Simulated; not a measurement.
# P6Si2Sc2, a composed functional +U: a self-consistent calculation at fixed positions

Program: an electronic-structure code (development build), plane waves with its own PAW datasets. The cell is a known structure type with other elements put in, at an estimated volume. It was generated, and needn't be a real material.

## Input

Lengths are in Å, energies in eV and positions fractional. Keys for the starting density, mixing and convergence are left out.

```yaml
crystal:
  lattice:
    - [5.836375, 0.0, 0.0]
    - [-2.918188, 5.054451, 0.0]
    - [-2.918188, 1.684817, 6.253489]
  atoms:
    - { symbol: P, position: [0.96038, 0.75, 0.75] }
    - { symbol: P, position: [0.25, 0.46038, 0.75] }
    - { symbol: P, position: [0.53962, 0.03962, 0.75] }
    - { symbol: P, position: [0.03962, 0.25, 0.25] }
    - { symbol: P, position: [0.75, 0.53962, 0.25] }
    - { symbol: P, position: [0.46038, 0.96038, 0.25] }
    - { symbol: Si, position: [0.25, 0.75, 0.75] }
    - { symbol: Si, position: [0.75, 0.25, 0.25] }
    - { symbol: Sc, position: [0.0, 0.0, 0.0] }
    - { symbol: Sc, position: [0.5, 0.5, 0.5] }
kpoints:
  mp_grid: { grid: [4, 4, 3], shift: [0.0, 0.0, 0.0] }
magnetization:
  spin_polarized: false
scf:
  occupations: { method: fermi_dirac, width: 0.0162 }
  lower_state_search: "off"
hamiltonian:
  pseudopotentials: { kind: paw }
  xc: { exchange: r2scan, correlation: pbe }
  hubbard:
    projectors: all-electron-ortho-atomic
    sites: [{ species: Sc, l: d, u_eff: 4.77 }]
basis:
  ecutwfc: 500
```

## Result

- Free energy: -10089.4342 eV per cell, -1008.9434 eV per atom (its zero depends on the PAW datasets)
- Energy extrapolated to zero smearing: -10089.4309 eV per cell
- Valence electrons: 60
- k-points at the start of the run: 17
- Spin: not polarised

Electrons near each atom are the smooth valence density's integral over a sphere (radii in Å: P 1.39, Si 1.40, Sc 1.40). The spheres may overlap, only waves up to 11 Å⁻¹ are summed, and the values aren't ionic charges.

| Atom | Electrons |
|---|---|
| P 1 | 5.19 |
| P 2 | 5.19 |
| P 3 | 5.19 |
| P 4 | 5.19 |
| P 5 | 5.19 |
| P 6 | 5.19 |
| Si 7 | 6.08 |
| Si 8 | 6.08 |
| Sc 9 | 9.48 |
| Sc 10 | 9.48 |

Eigenvalues of the Hubbard occupation matrices (for one spin):

- Sc 9 3d: 0.04 0.04 0.07 0.27 0.27
- Sc 10 3d: 0.04 0.04 0.07 0.27 0.27

Long-wave Fourier components of the smooth valence density, as its integral over the cell times exp(-iG·r), in electrons:

| h k l | d, Å | Re | Im |
|---|---|---|---|
| 1 0 -1 | 4.450 | 8.18 | 0.00 |
| 0 1 1 | 4.450 | 8.18 | 0.00 |
| 1 -1 0 | 4.450 | 8.19 | 0.00 |
| 1 0 1 | 3.438 | 19.4 | 0.00 |
| 0 1 -1 | 3.438 | 19.4 | 0.00 |
| 1 -1 -2 | 3.438 | 19.4 | 0.00 |
| 0 0 2 | 3.127 | -2.09 | 0.00 |
| 1 1 0 | 2.918 | 9.46 | 0.00 |
| 2 -1 -1 | 2.918 | 9.45 | 0.00 |
| 1 -2 -1 | 2.918 | 9.45 | 0.00 |
| 2 -1 0 | 2.644 | 6.59 | 0.00 |
| 2 -1 -2 | 2.644 | -6.60 | 0.00 |
| 1 1 1 | 2.644 | -6.59 | 0.00 |
| 1 1 -1 | 2.644 | 6.59 | 0.00 |

This state isn't known to be the ground state.
